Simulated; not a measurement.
# Si2ThOs2, PBE: a self-consistent calculation at fixed positions

Program: an electronic-structure code (development build), plane waves with its own PAW datasets. The cell is strained, with displaced atoms. It was generated, and needn't be a real material.

## Input

Lengths are in Å, energies in eV and positions fractional. Keys for the starting density, mixing and convergence are left out.

```yaml
crystal:
  lattice:
    - [0.118309, 4.107884, -0.01344]
    - [4.059761, 0.118309, -0.058055]
    - [2.157001, 2.128831, -4.914692]
  atoms:
    - { symbol: Si, position: [0.311787, 0.34138, 0.260535] }
    - { symbol: Si, position: [0.561054, 0.541457, 0.726361] }
    - { symbol: Th, position: [0.960937, 0.026773, 0.956642] }
    - { symbol: Os, position: [0.769143, 0.149542, 0.510632] }
    - { symbol: Os, position: [0.286885, 0.810277, 0.44339] }
kpoints:
  mp_grid: { grid: [5, 5, 4], shift: [0.0, 0.0, 0.0] }
magnetization:
  spin_polarized: false
scf:
  occupations: { method: fermi_dirac }
  lower_state_search: "off"
hamiltonian:
  pseudopotentials: { kind: paw }
  xc: pbe
basis:
  ecutwfc: 420
```

## Result

- Free energy: -37273.4134 eV per cell, -7454.6827 eV per atom (its zero depends on the PAW datasets)
- Energy extrapolated to zero smearing: -37273.3705 eV per cell
- Valence electrons: 52
- k-points at the start of the run: 51
- Spin: not polarised

Electrons near each atom are the smooth valence density's integral over a sphere (radii in Å: Si 1.40, Th 1.40, Os 1.40). The spheres may overlap, only waves up to 11 Å⁻¹ are summed, and the values aren't ionic charges.

| Atom | Electrons |
|---|---|
| Si 1 | 5.11 |
| Si 2 | 4.40 |
| Th 3 | 8.73 |
| Os 4 | 15.61 |
| Os 5 | 15.70 |

Long-wave Fourier components of the smooth valence density, as its integral over the cell times exp(-iG·r), in electrons:

| h k l | d, Å | Re | Im |
|---|---|---|---|
| 0 0 1 | 4.877 | -18.0 | -1.58 |
| 1 0 1 | 3.789 | -0.62 | 1.99 |
| 0 1 1 | 3.781 | -2.20 | -1.90 |
| 1 0 0 | 3.775 | 1.88 | 0.60 |
| 0 1 0 | 3.707 | 13.4 | -0.69 |
| 1 1 1 | 2.970 | -12.1 | 1.42 |
| 1 -1 0 | 2.804 | -9.80 | 6.00 |
| 0 1 2 | 2.572 | 4.71 | 2.02 |
| 1 1 2 | 2.565 | 16.5 | 4.62 |
| 1 0 2 | 2.555 | 8.23 | 2.93 |
| 1 0 -1 | 2.542 | 7.22 | -0.95 |
| 1 1 0 | 2.510 | 15.0 | -0.44 |
| 0 1 -1 | 2.502 | -6.70 | -0.55 |
| 1 -1 -1 | 2.447 | 14.5 | -5.70 |

This state isn't known to be the ground state.
